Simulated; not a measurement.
# S4Cl4Nb2, PBE +U: a self-consistent calculation at fixed positions

Program: an electronic-structure code (development build), plane waves with its own PAW datasets. The cell is a known structure type with other elements put in, at an estimated volume. It was generated, and needn't be a real material.

## Input

Lengths are in Å, energies in eV and positions fractional. Keys for the starting density, mixing and convergence are left out.

```yaml
crystal:
  lattice:
    - [3.215815, 5.482479, 0.0]
    - [-3.155113, 5.482479, 0.0]
    - [-0.072089, -3.014964, 6.317944]
  atoms:
    - { symbol: S, position: [0.0388, 0.7434, 0.1332] }
    - { symbol: S, position: [0.9612, 0.2566, 0.8668] }
    - { symbol: Cl, position: [0.6519, 0.582, 0.2301] }
    - { symbol: Cl, position: [0.3481, 0.418, 0.7699] }
    - { symbol: S, position: [0.0907, 0.0785, 0.3254] }
    - { symbol: S, position: [0.9093, 0.9215, 0.6746] }
    - { symbol: Nb, position: [0.2534, 0.8742, 0.0003] }
    - { symbol: Nb, position: [0.7466, 0.1258, 0.9997] }
    - { symbol: Cl, position: [0.5222, 0.8284, 0.77] }
    - { symbol: Cl, position: [0.4778, 0.1716, 0.23] }
kpoints:
  mp_grid: { grid: [4, 4, 3], shift: [0.0, 0.5, 0.5] }
magnetization:
  spin_polarized: true
scf:
  occupations: { method: cold, width: 0.0889 }
hamiltonian:
  pseudopotentials: { kind: paw }
  xc: pbe
  hubbard:
    projectors: all-electron-ortho-atomic
    sites: [{ species: Nb, l: d, u_eff: 2.43 }]
    double_counting: amf
basis:
  ecutwfc: 420
```

## Result

- Free energy: -17041.0460 eV per cell, -1704.1046 eV per atom (its zero depends on the PAW datasets)
- Energy extrapolated to zero smearing: -17041.0460 eV per cell
- Valence electrons: 78
- k-points at the start of the run: 24
- Spin: collinear, with every site's spin moment under 0.01 μB

Electrons near each atom are the smooth valence density's integral over a sphere (radii in Å: S 1.32, Cl 1.28, Nb 1.40). The spheres may overlap, only waves up to 11 Å⁻¹ are summed, and the values aren't ionic charges.

| Atom | Electrons |
|---|---|
| S 1 | 5.40 |
| S 2 | 5.40 |
| Cl 3 | 6.23 |
| Cl 4 | 6.23 |
| S 5 | 5.37 |
| S 6 | 5.37 |
| Nb 7 | 11.42 |
| Nb 8 | 11.42 |
| Cl 9 | 6.23 |
| Cl 10 | 6.23 |

Long-wave Fourier components of the smooth valence density, as the integral over the cell of the density times exp(-iG·r), in electrons:

| h k l | d, Å | Re | Im |
|---|---|---|---|
| 0 0 1 | 6.318 | 26.9 | 0.00 |
| 1 0 0 | 5.360 | -1.61 | 0.00 |
| 0 1 0 | 5.354 | 17.6 | 0.00 |
| 1 1 -1 | 5.107 | 15.0 | 0.00 |
| 1 1 0 | 4.948 | 14.5 | 0.00 |
| 1 0 -1 | 4.680 | -1.59 | 0.00 |
| 0 1 -1 | 4.632 | 10.7 | 0.00 |
| 0 1 1 | 3.694 | 7.20 | 0.00 |
| 1 0 1 | 3.674 | 1.47 | 0.00 |
| 1 1 -2 | 3.411 | 2.81 | 0.00 |
| 1 1 1 | 3.271 | 7.67 | 0.00 |
| 1 -1 0 | 3.185 | -1.74 | 0.00 |
| 2 1 -1 | 3.167 | -5.25 | 0.00 |
| 0 0 2 | 3.159 | -4.17 | 0.00 |

This state isn't known to be the ground state.
